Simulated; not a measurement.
# H2Y2C, a composed functional: a self-consistent calculation at fixed positions

Program: an electronic-structure code (development build), plane waves with its own PAW datasets. The cell is a slab in vacuum. It was generated, and needn't be a real material.

## Input

Lengths are in Å, energies in eV and positions fractional. Keys for the starting density, mixing and convergence are left out.

```yaml
crystal:
  lattice:
    - [3.702623, 0.0, 0.0]
    - [-0.114497, -5.966387, 0.0]
    - [0.0, 0.0, 11.342137]
  atoms:
    - { symbol: H, position: [0.406109, 0.566307, 0.049633] }
    - { symbol: H, position: [0.893822, 0.393016, 0.154554] }
    - { symbol: "Y", position: [0.358879, 0.256905, 0.077283] }
    - { symbol: "Y", position: [0.901896, 0.770402, 0.157115] }
    - { symbol: C, position: [0.436581, 0.006883, 0.242677] }
kpoints:
  mp_grid: { grid: [5, 3, 1], shift: [0.5, 0.0, 0.0] }
magnetization:
  spin_polarized: false
scf:
  occupations: { method: gaussian, width: 0.0153 }
  lower_state_search: "off"
hamiltonian:
  pseudopotentials: { kind: paw }
  xc:
    exchange: { pbe: { weight: 1.0, kappa: 0.64, mu: 0.1455 } }
    correlation: { pbe: { weight: 1.0, beta: 0.0866 } }
basis:
  ecutwfc: 420
```

## Result

- Free energy: -7863.5003 eV per cell, -1572.7001 eV per atom (its zero depends on the PAW datasets)
- Energy extrapolated to zero smearing: -7863.4998 eV per cell
- Valence electrons: 28
- k-points at the start of the run: 8
- Spin: not polarised

Electrons near each atom are the smooth valence density's integral over a sphere (radii in Å: H 0.66, Y 1.40, C 1.06). The spheres may overlap, only waves up to 11 Å⁻¹ are summed, and the values aren't ionic charges.

| Atom | Electrons |
|---|---|
| H 1 | 0.68 |
| H 2 | 0.66 |
| Y 3 | 8.96 |
| Y 4 | 8.81 |
| C 5 | 3.31 |

Long-wave Fourier components of the smooth valence density, as its integral over the cell times exp(-iG·r), in electrons:

| h k l | d, Å | Re | Im |
|---|---|---|---|
| 0 0 1 | 11.342 | 16.3 | -18.5 |
| 0 1 0 | 5.966 | 2.89 | -0.41 |
| 0 0 2 | 5.671 | -1.70 | -16.8 |
| 0 1 1 | 5.280 | 1.45 | -6.07 |
| 0 1 -1 | 5.280 | -3.11 | 0.88 |
| 0 1 2 | 4.111 | -3.92 | -5.72 |
| 0 1 -2 | 4.111 | -4.40 | -6.12 |
| 0 0 3 | 3.781 | -6.70 | -6.04 |
| 1 0 0 | 3.702 | -1.68 | -2.40 |
| 1 0 1 | 3.519 | -1.26 | -2.54 |
| 1 0 -1 | 3.519 | -1.06 | -2.45 |
| 0 1 3 | 3.193 | -5.50 | -2.12 |
| 0 1 -3 | 3.193 | 3.30 | -8.90 |
| 1 -1 0 | 3.173 | 5.49 | -7.51 |

This state isn't known to be the ground state.
